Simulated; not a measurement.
# Hg2Fe4O4, PBE +U: a self-consistent calculation at fixed positions

Program: an electronic-structure code (development build), plane waves with its own PAW datasets. The cell is a known structure type with other elements put in, at an estimated volume. It was generated, and needn't be a real material.

## Input

Lengths are in Å, energies in eV and positions fractional. Keys for the starting density, mixing and convergence are left out.

```yaml
crystal:
  lattice:
    - [0.0, 5.79995746, 0.0]
    - [5.29490546, 0.0, 0.0]
    - [2.64745273, 2.89997923, -4.29534246]
  atoms:
    - { symbol: Hg, position: [0.359, 0.109, 0.782] }
    - { symbol: Hg, position: [0.641, 0.891, 0.218] }
    - { symbol: Fe, position: [0.5, 0.5, 0.0], spin: 4.0 }
    - { symbol: Fe, position: [0.0, 0.5, 0.0], spin: 4.0 }
    - { symbol: O, position: [0.834, 0.298, 0.404] }
    - { symbol: O, position: [0.262, 0.298, 0.404] }
    - { symbol: O, position: [0.166, 0.702, 0.596] }
    - { symbol: O, position: [0.738, 0.702, 0.596] }
    - { symbol: Fe, position: [0.0, 0.0, 0.5], spin: 4.0 }
    - { symbol: Fe, position: [0.0, 0.5, 0.5], spin: 4.0 }
kpoints:
  mp_grid: { grid: [4, 4, 4], shift: [0.0, 0.0, 0.0] }
magnetization:
  spin_polarized: true
scf:
  occupations: { method: fermi_dirac }
hamiltonian:
  pseudopotentials: { kind: paw }
  xc: pbe
  hubbard:
    projectors: all-electron-ortho-atomic
    sites:
      - { species: Fe, l: d, u_eff: 5.59 }
      - { species: O, l: p, u_eff: 0.0 }
    v: [{ species: [Fe, O], l: [d, p], v: 0.65, r_cut: 2.097 }]
basis:
  ecutwfc: 420
```

## Result

- Free energy: -47804.1985 eV per cell, -4780.4198 eV per atom (its zero depends on the PAW datasets)
- Energy extrapolated to zero smearing: -47804.1642 eV per cell
- Valence electrons: 128
- k-points at the start of the run: 36 (the crystal's symmetry wasn't imposed)
- Spin: collinear
- Total spin moment of the cell: about 11.0 μB

Electrons near each atom are the smooth valence density's integral over a sphere (radii in Å: Hg 1.40, Fe 1.40, O 0.95). The spheres may overlap, only waves up to 11 Å⁻¹ are summed, and the values aren't ionic charges. The spin moments are the program's own, from other spheres that don't overlap.

| Atom | Electrons | Spin moment, μB |
|---|---|---|
| Hg 1 | 18.56 | 0.00 |
| Hg 2 | 18.56 | 0.00 |
| Fe 3 | 16.38 | 2.78 |
| Fe 4 | 16.38 | 2.78 |
| O 5 | 5.87 | 0.03 |
| O 6 | 5.87 | 0.03 |
| O 7 | 5.87 | 0.03 |
| O 8 | 5.87 | 0.03 |
| Fe 9 | 16.79 | 1.76 |
| Fe 10 | 16.79 | 1.76 |

Long-wave Fourier components of the smooth valence density, as its integral over the cell times exp(-iG·r), in electrons:

| h k l | d, Å | Re | Im |
|---|---|---|---|
| 1 0 1 | 4.807 | -11.4 | 0.00 |
| 1 0 0 | 4.807 | 11.4 | 0.00 |
| 0 1 0 | 4.508 | -8.28 | 0.00 |
| 0 1 1 | 4.508 | -8.28 | 0.00 |
| 0 0 1 | 4.295 | -10.8 | 0.00 |
| 2 0 1 | 2.900 | -8.81 | 0.00 |
| 1 1 2 | 2.892 | 25.9 | 0.00 |
| 1 -1 1 | 2.892 | 25.9 | 0.00 |
| 1 1 0 | 2.892 | -25.9 | 0.00 |
| 1 -1 -1 | 2.892 | -25.9 | 0.00 |
| 0 2 1 | 2.647 | 38.5 | 0.00 |
| 1 0 2 | 2.568 | 42.0 | 0.00 |
| 1 0 -1 | 2.568 | -42.0 | 0.00 |
| 0 1 2 | 2.519 | -17.7 | 0.00 |

A later search on this cell and these settings reached a state 19 meV per atom lower, so the state above isn't the ground state.
